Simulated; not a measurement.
# Er4Co4B4, a composed functional: a self-consistent calculation at fixed positions

Program: an electronic-structure code (development build), plane waves with its own PAW datasets. The cell is a known structure type with other elements put in, at an estimated volume. It was generated, and needn't be a real material.

## Input

Lengths are in Å, energies in eV and positions fractional. Keys for the starting density, mixing and convergence are left out.

```yaml
crystal:
  lattice:
    - [6.16133, 0.0, 0.0]
    - [0.0, 3.513747, 0.0]
    - [0.0, 0.0, 7.149673]
  atoms:
    - { symbol: Er, position: [0.021, 0.25, 0.18] }
    - { symbol: Er, position: [0.479, 0.75, 0.68] }
    - { symbol: Er, position: [0.521, 0.25, 0.32] }
    - { symbol: Er, position: [0.979, 0.75, 0.82] }
    - { symbol: Co, position: [0.142, 0.25, 0.561] }
    - { symbol: Co, position: [0.358, 0.75, 0.061] }
    - { symbol: Co, position: [0.642, 0.25, 0.939] }
    - { symbol: Co, position: [0.858, 0.75, 0.439] }
    - { symbol: B, position: [0.765, 0.25, 0.623] }
    - { symbol: B, position: [0.735, 0.75, 0.123] }
    - { symbol: B, position: [0.265, 0.25, 0.877] }
    - { symbol: B, position: [0.235, 0.75, 0.377] }
kpoints:
  mp_grid: { grid: [3, 5, 3], shift: [0.0, 0.0, 0.5] }
magnetization:
  spin_polarized: false
scf:
  occupations: { method: fermi_dirac, width: 0.0464 }
  lower_state_search: standard
hamiltonian:
  pseudopotentials: { kind: paw }
  xc: { exchange: r2scan, correlation: pbe }
basis:
  ecutwfc: 500
```

## Result

- Free energy: -69527.5710 eV per cell, -5793.9642 eV per atom (its zero depends on the PAW datasets)
- Energy extrapolated to zero smearing: -69527.3607 eV per cell
- Valence electrons: 168
- k-points at the start of the run: 12
- Spin: not polarised

Electrons near each atom are the smooth valence density's integral over a sphere (radii in Å: Er 1.40, Co 1.39, B 1.15). The spheres may overlap, only waves up to 11 Å⁻¹ are summed, and the values aren't ionic charges.

| Atom | Electrons |
|---|---|
| Er 1 | 20.26 |
| Er 2 | 20.26 |
| Er 3 | 20.26 |
| Er 4 | 20.26 |
| Co 5 | 16.92 |
| Co 6 | 16.92 |
| Co 7 | 16.92 |
| Co 8 | 16.92 |
| B 9 | 2.79 |
| B 10 | 2.79 |
| B 11 | 2.79 |
| B 12 | 2.79 |

Long-wave Fourier components of the smooth valence density, as its integral over the cell times exp(-iG·r), in electrons:

| h k l | d, Å | Re | Im |
|---|---|---|---|
| 1 0 1 | 4.667 | -4.70 | 0.00 |
| 1 0 -1 | 4.667 | -4.70 | 0.00 |
| 0 0 2 | 3.575 | -1.46 | 0.00 |
| 0 1 1 | 3.154 | -30.5 | 0.00 |
| 0 1 -1 | 3.154 | 30.5 | 0.00 |
| 1 0 2 | 3.092 | -27.8 | 0.00 |
| 1 0 -2 | 3.092 | 27.8 | 0.00 |
| 2 0 0 | 3.081 | 40.3 | 0.00 |
| 2 0 1 | 2.829 | 4.09 | 0.00 |
| 2 0 -1 | 2.829 | -4.09 | 0.00 |
| 1 1 1 | 2.807 | 28.6 | 0.00 |
| 1 1 -1 | 2.807 | 28.6 | 0.00 |
| 1 -1 1 | 2.807 | -28.6 | 0.00 |
| 1 -1 -1 | 2.807 | -28.6 | 0.00 |

This state isn't known to be the ground state.
